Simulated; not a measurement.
# NdB2Ru3, PBE: a self-consistent calculation at fixed positions

Program: an electronic-structure code (development build), plane waves with its own PAW datasets. The cell matches entry 4331428 of the Crystallography Open Database, at 1.021 times its volume per atom.

## Input

Lengths are in Å, energies in eV and positions fractional. Keys for the starting density, mixing and convergence are left out.

```yaml
crystal:
  lattice:
    - [5.577143, 0.0, 0.0]
    - [-2.788571, 4.829949, 0.0]
    - [0.0, 0.0, 3.031275]
  atoms:
    - { symbol: Nd, position: [0.0, 0.0, 0.0] }
    - { symbol: B, position: [0.3333, 0.6667, 0.0] }
    - { symbol: B, position: [0.6666, 0.3333, 0.0] }
    - { symbol: Ru, position: [0.5, 0.0, 0.5] }
    - { symbol: Ru, position: [0.5, 0.5, 0.5] }
    - { symbol: Ru, position: [0.0, 0.5, 0.5] }
kpoints:
  mp_grid: { grid: [4, 4, 6], shift: [0.0, 0.0, 0.0] }
magnetization:
  spin_polarized: false
scf:
  occupations: { method: fermi_dirac }
  lower_state_search: "off"
hamiltonian:
  pseudopotentials: { kind: paw }
  xc: pbe
basis:
  ecutwfc: 420
```

## Result

- Free energy: -25280.3996 eV per cell, -4213.3999 eV per atom (its zero depends on the PAW datasets)
- Energy extrapolated to zero smearing: -25280.1668 eV per cell
- Valence electrons: 68
- k-points at the start of the run: 28
- Spin: not polarised

Electrons near each atom are the smooth valence density's integral over a sphere (radii in Å: Nd 1.40, B 1.15, Ru 1.40). The spheres may overlap, only waves up to 11 Å⁻¹ are summed, and the values aren't ionic charges.

| Atom | Electrons |
|---|---|
| Nd 1 | 11.64 |
| B 2 | 3.09 |
| B 3 | 3.09 |
| Ru 4 | 15.42 |
| Ru 5 | 15.42 |
| Ru 6 | 15.42 |

Long-wave Fourier components of the smooth valence density, as its integral over the cell times exp(-iG·r), in electrons:

| h k l | d, Å | Re | Im |
|---|---|---|---|
| 0 1 0 | 4.830 | -5.13 | 0.00 |
| 1 0 0 | 4.830 | -5.13 | 0.00 |
| 1 -1 0 | 4.830 | -5.13 | 0.00 |
| 0 0 1 | 3.031 | -19.8 | 0.00 |
| 1 1 0 | 2.789 | -0.83 | 0.00 |
| 1 -2 0 | 2.789 | -0.83 | 0.00 |
| 2 -1 0 | 2.789 | -0.83 | 0.00 |
| 0 1 1 | 2.567 | 12.4 | 0.00 |
| 0 1 -1 | 2.567 | 12.4 | 0.00 |
| 1 0 1 | 2.567 | 12.4 | 0.00 |
| 1 0 -1 | 2.567 | 12.4 | 0.00 |
| 1 -1 1 | 2.567 | 12.4 | 0.00 |
| 1 -1 -1 | 2.567 | 12.4 | 0.00 |
| 0 2 0 | 2.415 | 26.5 | 0.00 |

This state isn't known to be the ground state.
